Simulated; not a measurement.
# Pd4Au4, r2SCAN: a self-consistent calculation at fixed positions

Program: an electronic-structure code (development build), plane waves with its own PAW datasets. The cell is a known structure type with other elements put in, at an estimated volume. It was generated, and needn't be a real material.

## Input

Lengths are in Å, energies in eV and positions fractional. Keys for the starting density, mixing and convergence are left out.

```yaml
crystal:
  lattice:
    - [3.560835, 0.0, 0.0]
    - [0.0, 3.560835, 0.0]
    - [0.0, 0.0, 11.23914]
  atoms:
    - { symbol: Pd, position: [0.0, 0.0, 0.0] }
    - { symbol: Pd, position: [0.5, 0.0, 0.5] }
    - { symbol: Pd, position: [0.5, 0.5, 0.0] }
    - { symbol: Pd, position: [0.0, 0.5, 0.5] }
    - { symbol: Au, position: [0.25, 0.25, 0.153] }
    - { symbol: Au, position: [0.25, 0.25, 0.653] }
    - { symbol: Au, position: [0.75, 0.75, 0.347] }
    - { symbol: Au, position: [0.75, 0.75, 0.847] }
kpoints:
  mp_grid: { grid: [5, 5, 2], shift: [0.0, 0.0, 0.0] }
magnetization:
  spin_polarized: false
scf:
  occupations: { method: fermi_dirac }
  lower_state_search: "off"
hamiltonian:
  pseudopotentials: { kind: paw }
  xc: r2scan
basis:
  ecutwfc: 500
```

## Result

- Free energy: -80578.2878 eV per cell, -10072.2860 eV per atom (its zero depends on the PAW datasets)
- Energy extrapolated to zero smearing: -80578.2426 eV per cell
- Valence electrons: 148
- k-points at the start of the run: 12
- Spin: not polarised

Electrons near each atom are the smooth valence density's integral over a sphere (radii in Å: Pd 1.40, Au 1.40). The spheres may overlap, only waves up to 11 Å⁻¹ are summed, and the values aren't ionic charges.

| Atom | Electrons |
|---|---|
| Pd 1 | 18.49 |
| Pd 2 | 18.49 |
| Pd 3 | 18.49 |
| Pd 4 | 18.49 |
| Au 5 | 18.49 |
| Au 6 | 18.49 |
| Au 7 | 18.49 |
| Au 8 | 18.49 |

Long-wave Fourier components of the smooth valence density, as the integral over the cell of the density times exp(-iG·r), in electrons:

| h k l | d, Å | Re | Im |
|---|---|---|---|
| 0 0 2 | 5.620 | 40.4 | 0.00 |
| 0 1 2 | 3.008 | -44.1 | 0.00 |
| 0 1 -2 | 3.008 | 44.1 | 0.00 |
| 1 0 2 | 3.008 | -44.1 | 0.00 |
| 1 0 -2 | 3.008 | 44.1 | 0.00 |
| 0 0 4 | 2.810 | 10.0 | 0.00 |
| 1 1 0 | 2.518 | -39.1 | 0.00 |
| 1 -1 0 | 2.518 | 39.1 | 0.00 |
| 1 1 1 | 2.457 | 38.6 | 0.00 |
| 1 1 -1 | 2.457 | 38.6 | 0.00 |
| 1 -1 1 | 2.457 | 38.6 | 0.00 |
| 1 -1 -1 | 2.457 | 38.6 | 0.00 |
| 1 1 2 | 2.298 | 12.0 | 0.00 |
| 1 1 -2 | 2.298 | 12.0 | 0.00 |

This state isn't known to be the ground state.
